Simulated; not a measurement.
# NiO2H2, r2SCAN: a self-consistent calculation at fixed positions

Program: an electronic-structure code (development build), plane waves with its own PAW datasets. The cell is strained, with displaced atoms. It was generated, and needn't be a real material.

## Input

Lengths are in Å, energies in eV and positions fractional. Keys for the starting density, mixing and convergence are left out.

```yaml
crystal:
  lattice:
    - [3.131927, -0.014125, 0.002355]
    - [-1.578196, 2.749304, 0.014565]
    - [0.003468, 0.026776, 4.596946]
  atoms:
    - { symbol: Ni, position: [0.004284, 0.020304, 0.003575] }
    - { symbol: O, position: [0.352891, 0.687877, 0.209755] }
    - { symbol: O, position: [0.664978, 0.337896, 0.790873] }
    - { symbol: H, position: [0.302297, 0.636712, 0.463591] }
    - { symbol: H, position: [0.656705, 0.324899, 0.543103] }
kpoints:
  mp_grid: { grid: [7, 7, 4], shift: [0.0, 0.5, 0.0] }
magnetization:
  spin_polarized: false
scf:
  occupations: { method: cold, width: 0.0669 }
  lower_state_search: "off"
hamiltonian:
  pseudopotentials: { kind: paw }
  xc: r2scan
basis:
  ecutwfc: 500
```

## Result

- Free energy: -7011.9475 eV per cell, -1402.3895 eV per atom (its zero depends on the PAW datasets)
- Energy extrapolated to zero smearing: -7011.9478 eV per cell
- Valence electrons: 32
- k-points at the start of the run: 99
- Spin: not polarised

Electrons near each atom are the smooth valence density's integral over a sphere (radii in Å: Ni 1.38, O 0.95, H 0.66). The spheres may overlap, only waves up to 11 Å⁻¹ are summed, and the values aren't ionic charges.

| Atom | Electrons |
|---|---|
| Ni 1 | 17.81 |
| O 2 | 5.69 |
| O 3 | 5.71 |
| H 4 | 0.67 |
| H 5 | 0.72 |

Long-wave Fourier components of the smooth valence density, as the integral over the cell of the density times exp(-iG·r), in electrons:

| h k l | d, Å | Re | Im |
|---|---|---|---|
| 0 0 1 | 4.597 | 17.0 | -0.32 |
| 0 1 0 | 2.742 | 8.58 | -1.40 |
| 1 -1 0 | 2.730 | 8.37 | 1.19 |
| 1 0 0 | 2.709 | 7.90 | -0.14 |
| 0 1 1 | 2.367 | 17.8 | -2.18 |
| 1 -1 -1 | 2.352 | 4.91 | 1.28 |
| 0 1 -1 | 2.343 | 4.94 | -0.66 |
| 1 -1 1 | 2.343 | 17.6 | 1.04 |
| 1 0 1 | 2.341 | 5.13 | -0.19 |
| 1 0 -1 | 2.327 | 17.1 | -0.24 |
| 0 0 2 | 2.298 | 5.99 | -0.53 |
| 0 1 2 | 1.772 | 12.9 | -2.00 |
| 1 -1 -2 | 1.762 | 9.36 | 1.37 |
| 1 0 2 | 1.759 | 9.83 | -0.70 |

This state isn't known to be the ground state. Spin polarisation was switched off, and a magnetic state may lie much lower.
